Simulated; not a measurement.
# Ru8B2Nd2, PBE: a self-consistent calculation at fixed positions

Program: an electronic-structure code (development build), plane waves with its own PAW datasets. The cell is a known structure type with other elements put in, then strained and with its atoms displaced. It was generated, and needn't be a real material.

## Input

Lengths are in Å, energies in eV and positions fractional. Keys for the starting density, mixing and convergence are left out.

```yaml
crystal:
  lattice:
    - [2.797568, 4.523522, -0.072775]
    - [-2.72854, 4.483669, -0.099166]
    - [0.035524, -0.133627, 7.060158]
  atoms:
    - { symbol: Ru, position: [0.334436, 0.332201, 0.000176] }
    - { symbol: Ru, position: [0.658889, 0.669821, 0.999551] }
    - { symbol: B, position: [0.335737, 0.340128, 0.497475] }
    - { symbol: B, position: [0.656857, 0.683018, 0.494177] }
    - { symbol: Ru, position: [0.511984, 0.498815, 0.286756] }
    - { symbol: Ru, position: [0.514153, 0.984583, 0.279127] }
    - { symbol: Ru, position: [0.99211, 0.498277, 0.289369] }
    - { symbol: Ru, position: [0.977461, 0.522132, 0.704414] }
    - { symbol: Ru, position: [0.501959, 0.986332, 0.715232] }
    - { symbol: Ru, position: [0.505014, 0.490219, 0.711541] }
    - { symbol: Nd, position: [0.012574, 0.994855, 0.997441] }
    - { symbol: Nd, position: [0.016842, 0.004377, 0.511116] }
kpoints:
  mp_grid: { grid: [4, 4, 3], shift: [0.5, 0.5, 0.5] }
magnetization:
  spin_polarized: false
scf:
  occupations: { method: fermi_dirac }
  lower_state_search: "off"
hamiltonian:
  pseudopotentials: { kind: paw }
  xc: pbe
basis:
  ecutwfc: 420
```

## Result

- Free energy: -62001.6324 eV per cell, -5166.8027 eV per atom (its zero depends on the PAW datasets)
- Energy extrapolated to zero smearing: -62001.0881 eV per cell
- Valence electrons: 162
- k-points at the start of the run: 24
- Spin: not polarised

Electrons near each atom are the smooth valence density's integral over a sphere (radii in Å: Ru 1.40, B 1.15, Nd 1.40). The spheres may overlap, only waves up to 11 Å⁻¹ are summed, and the values aren't ionic charges.

| Atom | Electrons |
|---|---|
| Ru 1 | 15.36 |
| Ru 2 | 15.52 |
| B 3 | 3.21 |
| B 4 | 3.47 |
| Ru 5 | 15.68 |
| Ru 6 | 15.58 |
| Ru 7 | 15.50 |
| Ru 8 | 15.52 |
| Ru 9 | 15.58 |
| Ru 10 | 15.65 |
| Nd 11 | 11.60 |
| Nd 12 | 11.69 |

Long-wave Fourier components of the smooth valence density, as its integral over the cell times exp(-iG·r), in electrons:

| h k l | d, Å | Re | Im |
|---|---|---|---|
| 0 0 1 | 7.056 | 3.56 | 0.63 |
| 1 0 0 | 4.741 | -21.8 | 2.96 |
| 0 1 0 | 4.678 | -20.4 | 3.40 |
| 1 1 0 | 4.501 | -20.4 | -4.14 |
| 1 0 -1 | 3.956 | -6.70 | -1.74 |
| 0 1 -1 | 3.951 | -1.73 | -1.21 |
| 1 0 1 | 3.915 | -5.80 | -0.53 |
| 1 1 -1 | 3.862 | -3.17 | 0.01 |
| 0 1 1 | 3.849 | -3.56 | 0.76 |
| 1 1 1 | 3.731 | -4.96 | 1.89 |
| 0 0 2 | 3.528 | -17.6 | -2.30 |
| 0 1 -2 | 2.856 | 16.8 | -1.20 |
| 1 0 -2 | 2.846 | 18.7 | -4.08 |
| 1 1 -2 | 2.829 | 17.6 | 0.04 |

This state isn't known to be the ground state.
